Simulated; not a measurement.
# Bi2, PBE: a self-consistent calculation at fixed positions

Program: an electronic-structure code (development build), plane waves with its own PAW datasets. The system is an isolated atom, molecule or cluster in a periodic box.

## Input

Lengths are in Å, energies in eV and positions fractional. Keys for the starting density, mixing and convergence are left out.

```yaml
crystal:
  lattice:
    - [8.271469, 0.0, 0.0]
    - [0.0, 8.787992, 0.0]
    - [0.0, 0.0, 9.242285]
  atoms:
    - { symbol: Bi, position: [0.123932, 0.586594, 0.186958] }
    - { symbol: Bi, position: [0.907722, 0.373379, 0.077798] }
kpoints:
  mp_grid: { grid: [1, 1, 1], shift: [0.0, 0.0, 0.0] }
magnetization:
  spin_polarized: false
scf:
  occupations: { method: fermi_dirac }
  lower_state_search: "off"
hamiltonian:
  pseudopotentials: { kind: paw }
  xc: pbe
basis:
  ecutwfc: 420
```

## Result

- Free energy: -24790.7299 eV per cell, -12395.3650 eV per atom (its zero depends on the PAW datasets)
- Energy extrapolated to zero smearing: -24790.7290 eV per cell
- Valence electrons: 30
- k-points at the start of the run: 1
- Spin: not polarised

Electrons near each atom are the smooth valence density's integral over a sphere (radii in Å: Bi 1.40). The spheres may overlap, only waves up to 11 Å⁻¹ are summed, and the values aren't ionic charges.

| Atom | Electrons |
|---|---|
| Bi 1 | 12.75 |
| Bi 2 | 12.75 |

Long-wave Fourier components of the smooth valence density, as its integral over the cell times exp(-iG·r), in electrons:

| h k l | d, Å | Re | Im |
|---|---|---|---|
| 0 0 1 | 9.242 | 17.5 | -19.2 |
| 0 1 0 | 8.788 | -21.4 | -2.70 |
| 1 0 0 | 8.271 | 21.1 | -2.10 |
| 0 1 1 | 6.369 | -10.3 | 8.80 |
| 0 1 -1 | 6.369 | -13.8 | -19.7 |
| 1 0 1 | 6.164 | 7.89 | -10.6 |
| 1 0 -1 | 6.164 | 17.6 | 15.9 |
| 1 1 0 | 6.023 | -5.71 | -0.15 |
| 1 -1 0 | 6.023 | -24.3 | 5.56 |
| 1 1 1 | 5.046 | 1.72 | -1.79 |
| 1 1 -1 | 5.046 | -8.15 | -9.43 |
| 1 -1 1 | 5.046 | -10.7 | 19.0 |
| 1 -1 -1 | 5.046 | -18.0 | -12.5 |
| 0 0 2 | 4.621 | -1.59 | -17.1 |

This state isn't known to be the ground state.
